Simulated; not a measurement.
# S3Tm2, a composed functional: a self-consistent calculation at fixed positions

Program: an electronic-structure code (development build), plane waves with its own PAW datasets. The system is an isolated atom, molecule or cluster in a periodic box.

## Input

Lengths are in Å, energies in eV and positions fractional. Keys for the starting density, mixing and convergence are left out.

```yaml
crystal:
  lattice:
    - [19.064327, 0.0, 0.0]
    - [0.0, 19.064327, 0.0]
    - [0.0, 0.0, 19.064327]
  atoms:
    - { symbol: S, position: [0.5, 0.5, 0.5] }
    - { symbol: Tm, position: [0.450497878, 0.599836566, 0.574502301], spin: 2 }
    - { symbol: Tm, position: [0.450497878, 0.400163434, 0.574502301], spin: 2 }
    - { symbol: S, position: [0.556062968, 0.400163434, 0.658535772] }
    - { symbol: S, position: [0.5, 0.699673133, 0.5] }
kpoints:
  mp_grid: { grid: [1, 1, 1], shift: [0.0, 0.0, 0.0] }
magnetization:
  spin_polarized: true
scf:
  occupations: { method: fermi_dirac, width: 0.0243 }
hamiltonian:
  pseudopotentials: { kind: paw }
  xc: { exchange: pbe, correlation: pbe }
total_charge: -1
basis:
  ecutwfc: 420
```

## Result

- Free energy: -28532.3320 eV per cell, -5706.4664 eV per atom (its zero depends on the PAW datasets)
- Energy extrapolated to zero smearing: -28532.3180 eV per cell
- Valence electrons: 65
- k-points at the start of the run: 1
- Spin: collinear
- Total spin moment of the cell: about 3.0 μB

Electrons near each atom are the smooth valence density's integral over a sphere (radii in Å: S 1.32, Tm 1.40). The spheres may overlap, only waves up to 11 Å⁻¹ are summed, and the values aren't ionic charges. The spin moments are the program's own, from other spheres that don't overlap.

| Atom | Electrons | Spin moment, μB |
|---|---|---|
| S 1 | 5.29 | 0.04 |
| Tm 2 | 20.88 | 1.33 |
| Tm 3 | 20.89 | 1.31 |
| S 4 | 5.12 | 0.12 |
| S 5 | 5.13 | 0.11 |

Long-wave Fourier components of the smooth valence density, as its integral over the cell times exp(-iG·r), in electrons:

| h k l | d, Å | Re | Im |
|---|---|---|---|
| 0 0 1 | 19.064 | -56.2 | 25.6 |
| 0 1 0 | 19.064 | -49.7 | 2.37 |
| 1 0 0 | 19.064 | -61.5 | -11.3 |
| 0 1 1 | 13.480 | 46.0 | -24.5 |
| 0 1 -1 | 13.480 | 39.6 | 16.3 |
| 1 0 1 | 13.480 | 57.4 | -13.1 |
| 1 0 -1 | 13.480 | 49.1 | 34.7 |
| 1 1 0 | 13.480 | 48.3 | 6.58 |
| 1 -1 0 | 13.480 | 45.7 | 11.7 |
| 1 1 1 | 11.007 | -47.6 | 15.6 |
| 1 1 -1 | 11.007 | -34.9 | -24.7 |
| 1 -1 1 | 11.007 | -40.2 | 5.24 |
| 1 -1 -1 | 11.007 | -39.4 | -30.8 |
| 0 0 2 | 9.532 | 35.0 | -40.1 |

This state isn't known to be the ground state.
